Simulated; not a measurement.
# Bi2O2I2, PBE: a self-consistent calculation at fixed positions

Program: an electronic-structure code (development build), plane waves with its own PAW datasets. The cell is a slab in vacuum. It was generated, and needn't be a real material.

## Input

Lengths are in Å, energies in eV and positions fractional. Keys for the starting density, mixing and convergence are left out.

```yaml
crystal:
  lattice:
    - [9.139713, 0.0, 0.0]
    - [-0.107132, 5.570483, 0.0]
    - [0.0, 0.0, 14.930877]
  atoms:
    - { symbol: Bi, position: [0.122144, 0.877924, 0.135716] }
    - { symbol: Bi, position: [0.860124, 0.372865, 0.131738] }
    - { symbol: O, position: [0.015811, 0.14496, 0.0435] }
    - { symbol: O, position: [0.996731, 0.586651, 0.053964] }
    - { symbol: I, position: [0.659233, 0.838317, 0.132278] }
    - { symbol: I, position: [0.310831, 0.373742, 0.1459] }
kpoints:
  mp_grid: { grid: [2, 3, 1], shift: [0.0, 0.5, 0.0] }
magnetization:
  spin_polarized: false
scf:
  occupations: { method: fermi_dirac }
  lower_state_search: "off"
hamiltonian:
  pseudopotentials: { kind: paw }
  xc: pbe
basis:
  ecutwfc: 420
```

## Result

- Free energy: -40950.0831 eV per cell, -6825.0139 eV per atom (its zero depends on the PAW datasets)
- Energy extrapolated to zero smearing: -40950.0188 eV per cell
- Valence electrons: 76
- k-points at the start of the run: 4
- Spin: not polarised

Electrons near each atom are the smooth valence density's integral over a sphere (radii in Å: Bi 1.40, O 0.95, I 1.40). The spheres may overlap, only waves up to 11 Å⁻¹ are summed, and the values aren't ionic charges.

| Atom | Electrons |
|---|---|
| Bi 1 | 12.57 |
| Bi 2 | 12.68 |
| O 3 | 5.42 |
| O 4 | 5.52 |
| I 5 | 15.03 |
| I 6 | 15.02 |

Long-wave Fourier components of the smooth valence density, as its integral over the cell times exp(-iG·r), in electrons:

| h k l | d, Å | Re | Im |
|---|---|---|---|
| 0 0 1 | 14.931 | 52.0 | -50.4 |
| 1 0 0 | 9.138 | 15.6 | -0.81 |
| 1 0 1 | 7.794 | 12.6 | -5.40 |
| 1 0 -1 | 7.794 | 15.3 | 6.32 |
| 0 0 2 | 7.465 | 1.28 | -62.8 |
| 1 0 2 | 5.781 | 9.61 | -7.32 |
| 1 0 -2 | 5.781 | 9.75 | 12.0 |
| 0 1 0 | 5.571 | -3.60 | 0.19 |
| 0 1 1 | 5.219 | -1.57 | 2.83 |
| 0 1 -1 | 5.219 | -2.77 | -2.56 |
| 0 0 3 | 4.977 | -35.6 | -35.2 |
| 1 -1 0 | 4.798 | 7.15 | 6.77 |
| 1 1 0 | 4.716 | -8.75 | -0.46 |
| 2 0 0 | 4.569 | -6.09 | -3.93 |

This state isn't known to be the ground state.
